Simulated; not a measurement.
# Hg2Tl2Se4, PBEsol: a self-consistent calculation at fixed positions

Program: an electronic-structure code (development build), plane waves with its own PAW datasets. The cell is a known structure type with other elements put in, at an estimated volume. It was generated, and needn't be a real material.

## Input

Lengths are in Å, energies in eV and positions fractional. Keys for the starting density, mixing and convergence are left out.

```yaml
crystal:
  lattice:
    - [-4.102401, 4.102401, 3.478532]
    - [4.102401, -4.102401, 3.478532]
    - [4.102401, 4.102401, -3.478532]
  atoms:
    - { symbol: Hg, position: [0.75, 0.25, 0.5] }
    - { symbol: Hg, position: [0.25, 0.75, 0.5] }
    - { symbol: Tl, position: [0.25, 0.25, 0.0] }
    - { symbol: Tl, position: [0.75, 0.75, 0.0] }
    - { symbol: Se, position: [0.6714, 0.1714, 0.8428] }
    - { symbol: Se, position: [0.1714, 0.3286, 0.5] }
    - { symbol: Se, position: [0.3286, 0.8286, 0.1572] }
    - { symbol: Se, position: [0.8286, 0.6714, 0.5] }
kpoints:
  mp_grid: { grid: [4, 4, 3], shift: [0.5, 0.5, 0.5] }
magnetization:
  spin_polarized: false
scf:
  occupations: { method: fermi_dirac }
  lower_state_search: "off"
hamiltonian:
  pseudopotentials: { kind: paw }
  xc: pbesol
basis:
  ecutwfc: 420
```

## Result

- Free energy: -71624.5152 eV per cell, -8953.0644 eV per atom (its zero depends on the PAW datasets)
- Energy extrapolated to zero smearing: -71624.4021 eV per cell
- Valence electrons: 130
- k-points at the start of the run: 16
- Spin: not polarised

Electrons near each atom are the smooth valence density's integral over a sphere (radii in Å: Hg 1.40, Tl 1.40, Se 1.40). The spheres may overlap, only waves up to 11 Å⁻¹ are summed, and the values aren't ionic charges.

| Atom | Electrons |
|---|---|
| Hg 1 | 18.63 |
| Hg 2 | 18.63 |
| Tl 3 | 11.11 |
| Tl 4 | 11.11 |
| Se 5 | 14.84 |
| Se 6 | 14.84 |
| Se 7 | 14.84 |
| Se 8 | 14.84 |

Long-wave Fourier components of the smooth valence density, as its integral over the cell times exp(-iG·r), in electrons:

| h k l | d, Å | Re | Im |
|---|---|---|---|
| 0 0 1 | 5.802 | -26.2 | 0.00 |
| 1 -1 0 | 5.802 | -26.2 | 0.00 |
| 1 -1 1 | 4.102 | 20.2 | 0.00 |
| 1 -1 -1 | 4.102 | 20.2 | 0.00 |
| 1 1 -1 | 3.478 | 3.75 | 0.00 |
| 0 1 1 | 3.246 | 33.5 | 0.00 |
| 0 1 -2 | 3.246 | -33.5 | 0.00 |
| 1 0 1 | 3.246 | -33.5 | 0.00 |
| 1 0 -2 | 3.246 | 33.5 | 0.00 |
| 1 -2 0 | 3.246 | -33.5 | 0.00 |
| 1 -2 1 | 3.246 | 33.5 | 0.00 |
| 2 -1 0 | 3.246 | 33.5 | 0.00 |
| 2 -1 -1 | 3.246 | -33.5 | 0.00 |
| 0 2 -1 | 2.983 | 1.42 | 0.00 |

This state isn't known to be the ground state.
